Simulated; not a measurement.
# HoBEu3, a composed functional: a self-consistent calculation at fixed positions

Program: an electronic-structure code (development build), plane waves with its own PAW datasets. The cell is a known structure type with other elements put in, at an estimated volume. It was generated, and needn't be a real material.

## Input

Lengths are in Å, energies in eV and positions fractional. Keys for the starting density, mixing and convergence are left out.

```yaml
crystal:
  lattice:
    - [4.942894, 0.0, 0.0]
    - [0.0, 4.942894, 0.0]
    - [0.0, 0.0, 4.942894]
  atoms:
    - { symbol: Ho, position: [0.0, 0.0, 0.0] }
    - { symbol: B, position: [0.5, 0.5, 0.5] }
    - { symbol: Eu, position: [0.0, 0.5, 0.5] }
    - { symbol: Eu, position: [0.5, 0.0, 0.5] }
    - { symbol: Eu, position: [0.5, 0.5, 0.0] }
kpoints:
  mp_grid: { grid: [4, 4, 4], shift: [0.5, 0.5, 0.5] }
magnetization:
  spin_polarized: false
scf:
  occupations: { method: gaussian, width: 0.0773 }
hamiltonian:
  pseudopotentials: { kind: paw }
  xc: { exchange: r2scan, correlation: pbe }
basis:
  ecutwfc: 500
```

## Result

- Free energy: -37796.1782 eV per cell, -7559.2356 eV per atom (its zero depends on the PAW datasets)
- Energy extrapolated to zero smearing: -37796.1267 eV per cell
- Valence electrons: 75
- k-points at the start of the run: 32 (the crystal's symmetry wasn't imposed)
- Spin: not polarised

Electrons near each atom are the smooth valence density's integral over a sphere (radii in Å: Ho 1.40, B 1.15, Eu 1.40). The spheres may overlap, only waves up to 11 Å⁻¹ are summed, and the values aren't ionic charges.

| Atom | Electrons |
|---|---|
| Ho 1 | 18.93 |
| B 2 | 2.93 |
| Eu 3 | 14.88 |
| Eu 4 | 14.88 |
| Eu 5 | 14.88 |

Long-wave Fourier components of the smooth valence density, as its integral over the cell times exp(-iG·r), in electrons:

| h k l | d, Å | Re | Im |
|---|---|---|---|
| 0 0 1 | 4.943 | 1.58 | 0.00 |
| 0 1 0 | 4.943 | 1.58 | 0.00 |
| 1 0 0 | 4.943 | 1.57 | 0.00 |
| 0 1 1 | 3.495 | 5.85 | 0.00 |
| 0 1 -1 | 3.495 | 5.83 | 0.00 |
| 1 0 1 | 3.495 | 5.84 | 0.00 |
| 1 0 -1 | 3.495 | 5.84 | 0.00 |
| 1 1 0 | 3.495 | 5.84 | 0.00 |
| 1 -1 0 | 3.495 | 5.84 | 0.00 |
| 1 1 1 | 2.854 | 38.8 | 0.00 |
| 1 1 -1 | 2.854 | 38.9 | 0.00 |
| 1 -1 1 | 2.854 | 38.9 | 0.00 |
| 1 -1 -1 | 2.854 | 38.9 | 0.00 |
| 0 0 2 | 2.471 | 36.4 | 0.00 |

This state isn't known to be the ground state.
